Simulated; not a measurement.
# Ga4Mn2Co2, a composed functional: a self-consistent calculation at fixed positions

Program: an electronic-structure code (development build), plane waves with its own PAW datasets. The cell is strained, with displaced atoms. It was generated, and needn't be a real material.

## Input

Lengths are in Å, energies in eV and positions fractional. Keys for the starting density, mixing and convergence are left out.

```yaml
crystal:
  lattice:
    - [-2.914513, -0.020392, 2.951919]
    - [2.934561, -0.023503, 2.971967]
    - [-0.003111, 5.962354, -0.043895]
  atoms:
    - { symbol: Ga, position: [0.969012, 0.505213, 0.235275] }
    - { symbol: Ga, position: [0.466333, 0.982553, 0.737414] }
    - { symbol: Ga, position: [0.955493, 0.510808, 0.773519] }
    - { symbol: Ga, position: [0.497244, 0.992111, 0.261109] }
    - { symbol: Mn, position: [0.965394, 0.974033, 0.496091] }
    - { symbol: Mn, position: [0.49022, 0.546826, 0.986188] }
    - { symbol: Co, position: [0.967307, 0.017814, 0.988632] }
    - { symbol: Co, position: [0.516767, 0.495883, 0.499155] }
kpoints:
  mp_grid: { grid: [4, 4, 3], shift: [0.0, 0.5, 0.0] }
magnetization:
  spin_polarized: false
scf:
  occupations: { method: fermi_dirac }
  lower_state_search: "off"
hamiltonian:
  pseudopotentials: { kind: paw }
  xc: { exchange: b88, correlation: pbe }
basis:
  ecutwfc: 420
```

## Result

- Free energy: -33249.3415 eV per cell, -4156.1677 eV per atom (its zero depends on the PAW datasets)
- Energy extrapolated to zero smearing: -33249.1333 eV per cell
- Valence electrons: 116
- k-points at the start of the run: 24
- Spin: not polarised

Electrons near each atom are the smooth valence density's integral over a sphere (radii in Å: Ga 1.40, Mn 1.40, Co 1.39). The spheres may overlap, only waves up to 11 Å⁻¹ are summed, and the values aren't ionic charges.

| Atom | Electrons |
|---|---|
| Ga 1 | 12.45 |
| Ga 2 | 12.50 |
| Ga 3 | 12.53 |
| Ga 4 | 12.44 |
| Mn 5 | 14.79 |
| Mn 6 | 14.83 |
| Co 7 | 16.93 |
| Co 8 | 16.86 |

Long-wave Fourier components of the smooth valence density, as its integral over the cell times exp(-iG·r), in electrons:

| h k l | d, Å | Re | Im |
|---|---|---|---|
| 0 0 1 | 5.962 | 0.98 | 1.80 |
| 0 1 0 | 4.176 | 0.23 | 6.36 |
| 1 0 0 | 4.148 | -0.87 | 8.96 |
| 0 1 -1 | 3.438 | 2.20 | 0.46 |
| 1 0 -1 | 3.420 | 6.97 | -0.79 |
| 0 1 1 | 3.403 | 0.11 | 0.13 |
| 1 0 1 | 3.389 | 8.99 | -1.34 |
| 0 0 2 | 2.981 | 10.2 | 5.10 |
| 1 1 0 | 2.962 | 9.43 | -5.24 |
| 1 -1 0 | 2.925 | 9.09 | 0.71 |
| 1 1 -1 | 2.668 | -3.14 | -5.90 |
| 1 1 1 | 2.637 | 2.32 | -2.01 |
| 1 -1 1 | 2.627 | -0.27 | 9.14 |
| 1 -1 -1 | 2.625 | -3.33 | 5.81 |

This state isn't known to be the ground state.
